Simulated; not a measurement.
# Ti6C4Al2, r2SCAN: a self-consistent calculation at fixed positions

Program: an electronic-structure code (development build), plane waves with its own PAW datasets. The cell is strained, with displaced atoms. It was generated, and needn't be a real material.

## Input

Lengths are in Å, energies in eV and positions fractional. Keys for the starting density, mixing and convergence are left out.

```yaml
crystal:
  lattice:
    - [1.520289, 2.643074, -0.013307]
    - [-1.545174, 2.657441, -0.009446]
    - [-0.023543, -0.080091, 18.557008]
  atoms:
    - { symbol: Ti, position: [0.012739, 0.994592, 0.998528] }
    - { symbol: Ti, position: [0.011374, 0.988493, 0.500482] }
    - { symbol: C, position: [0.327842, 0.340517, 0.56797] }
    - { symbol: C, position: [0.669908, 0.666656, 0.072141] }
    - { symbol: C, position: [0.332549, 0.334924, 0.93154] }
    - { symbol: C, position: [0.673384, 0.66856, 0.430824] }
    - { symbol: Ti, position: [0.329677, 0.329381, 0.127891] }
    - { symbol: Ti, position: [0.649297, 0.674986, 0.627506] }
    - { symbol: Ti, position: [0.326147, 0.323816, 0.370176] }
    - { symbol: Ti, position: [0.649643, 0.676573, 0.872554] }
    - { symbol: Al, position: [0.008222, 0.984061, 0.250044] }
    - { symbol: Al, position: [0.021025, 0.991557, 0.752017] }
kpoints:
  mp_grid: { grid: [7, 7, 1], shift: [0.0, 0.0, 0.0] }
magnetization:
  spin_polarized: false
scf:
  occupations: { method: gaussian, width: 0.0308 }
  lower_state_search: "off"
hamiltonian:
  pseudopotentials: { kind: paw }
  xc: r2scan
basis:
  ecutwfc: 500
```

## Result

- Free energy: -17124.2747 eV per cell, -1427.0229 eV per atom (its zero depends on the PAW datasets)
- Energy extrapolated to zero smearing: -17124.2738 eV per cell
- Valence electrons: 94
- k-points at the start of the run: 25
- Spin: not polarised

Electrons near each atom are the smooth valence density's integral over a sphere (radii in Å: Ti 1.40, C 1.06, Al 1.40). The spheres may overlap, only waves up to 11 Å⁻¹ are summed, and the values aren't ionic charges.

| Atom | Electrons |
|---|---|
| Ti 1 | 11.44 |
| Ti 2 | 11.49 |
| C 3 | 4.05 |
| C 4 | 4.04 |
| C 5 | 4.07 |
| C 6 | 4.01 |
| Ti 7 | 11.40 |
| Ti 8 | 11.30 |
| Ti 9 | 11.29 |
| Ti 10 | 11.35 |
| Al 11 | 2.11 |
| Al 12 | 2.09 |

Long-wave Fourier components of the smooth valence density, as its integral over the cell times exp(-iG·r), in electrons:

| h k l | d, Å | Re | Im |
|---|---|---|---|
| 0 0 1 | 18.556 | 0.11 | -0.11 |
| 0 0 2 | 9.278 | 25.4 | 0.12 |
| 0 0 3 | 6.186 | -0.06 | 0.72 |
| 0 0 4 | 4.639 | -18.1 | -0.25 |
| 0 0 5 | 3.711 | -0.63 | 1.25 |
| 0 0 6 | 3.093 | 8.54 | 0.63 |
| 0 1 0 | 2.664 | -2.60 | 0.91 |
| 0 0 7 | 2.651 | -0.37 | 0.40 |
| 1 1 0 | 2.650 | -4.01 | -1.04 |
| 1 0 0 | 2.643 | -4.28 | -2.01 |
| 0 1 -1 | 2.638 | 13.5 | -0.49 |
| 0 1 1 | 2.637 | -13.6 | -0.04 |
| 1 1 -1 | 2.627 | -12.8 | -1.37 |
| 1 1 1 | 2.620 | 13.1 | 1.12 |

This state isn't known to be the ground state.
